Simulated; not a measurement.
# Be2F6Er, a composed functional: a self-consistent calculation at fixed positions

Program: an electronic-structure code (development build), plane waves with its own PAW datasets. The cell is a crystal's, with a point defect. It was generated, and needn't be a real material.

## Input

Lengths are in Å, energies in eV and positions fractional. Keys for the starting density, mixing and convergence are left out.

```yaml
crystal:
  lattice:
    - [5.428886, 0.030508, -0.043105]
    - [-2.688022, 4.603611, -0.055481]
    - [-2.742997, 1.447267, 4.692339]
  atoms:
    - { symbol: Be, position: [0.998403, 0.995238, 0.004963] }
    - { symbol: Be, position: [0.507815, 0.499442, 0.500562] }
    - { symbol: F, position: [0.649257, 0.753747, 0.742652] }
    - { symbol: F, position: [0.245677, 0.145624, 0.743859] }
    - { symbol: F, position: [0.851079, 0.348047, 0.744389] }
    - { symbol: F, position: [0.348634, 0.250715, 0.251672] }
    - { symbol: F, position: [0.748851, 0.851561, 0.251781] }
    - { symbol: F, position: [0.160216, 0.659873, 0.248935] }
    - { symbol: Er, position: [0.226891, 0.75595, 0.607458] }
kpoints:
  mp_grid: { grid: [4, 4, 4], shift: [0.0, 0.0, 0.0] }
magnetization:
  spin_polarized: false
scf:
  occupations: { method: fermi_dirac }
  lower_state_search: "off"
hamiltonian:
  pseudopotentials: { kind: paw }
  xc:
    exchange: { pbe: { weight: 1.0, kappa: 0.504, mu: 0.1997 } }
    correlation: pbe
basis:
  ecutwfc: 420
```

## Result

- Free energy: -17068.9760 eV per cell, -1896.5529 eV per atom (its zero depends on the PAW datasets)
- Energy extrapolated to zero smearing: -17068.6766 eV per cell
- Valence electrons: 68
- k-points at the start of the run: 36
- Spin: not polarised

Electrons near each atom are the smooth valence density's integral over a sphere (radii in Å: Be 1.31, F 0.96, Er 1.40). The spheres may overlap, only waves up to 11 Å⁻¹ are summed, and the values aren't ionic charges.

| Atom | Electrons |
|---|---|
| Be 1 | 1.53 |
| Be 2 | 1.60 |
| F 3 | 6.74 |
| F 4 | 6.65 |
| F 5 | 6.69 |
| F 6 | 6.67 |
| F 7 | 6.65 |
| F 8 | 6.70 |
| Er 9 | 20.28 |

Long-wave Fourier components of the smooth valence density, as its integral over the cell times exp(-iG·r), in electrons:

| h k l | d, Å | Re | Im |
|---|---|---|---|
| 0 0 1 | 4.694 | -14.9 | 11.1 |
| 0 1 0 | 4.431 | 1.39 | 17.8 |
| 1 0 0 | 4.420 | 2.40 | -17.6 |
| 1 -1 -1 | 4.417 | 11.2 | 13.4 |
| 1 0 -1 | 3.966 | -3.29 | 10.8 |
| 1 -1 0 | 3.890 | -7.85 | -2.71 |
| 0 1 1 | 3.804 | -2.16 | -12.5 |
| 0 1 -1 | 2.845 | 2.16 | -11.3 |
| 1 -1 -2 | 2.804 | -6.58 | -14.3 |
| 1 0 1 | 2.778 | 0.90 | 12.3 |
| 2 -1 -1 | 2.714 | -1.22 | -6.82 |
| 1 1 0 | 2.690 | 1.27 | 1.03 |
| 1 -2 -1 | 2.665 | -3.31 | -8.68 |
| 1 0 -2 | 2.449 | 12.5 | -0.62 |

This state isn't known to be the ground state.
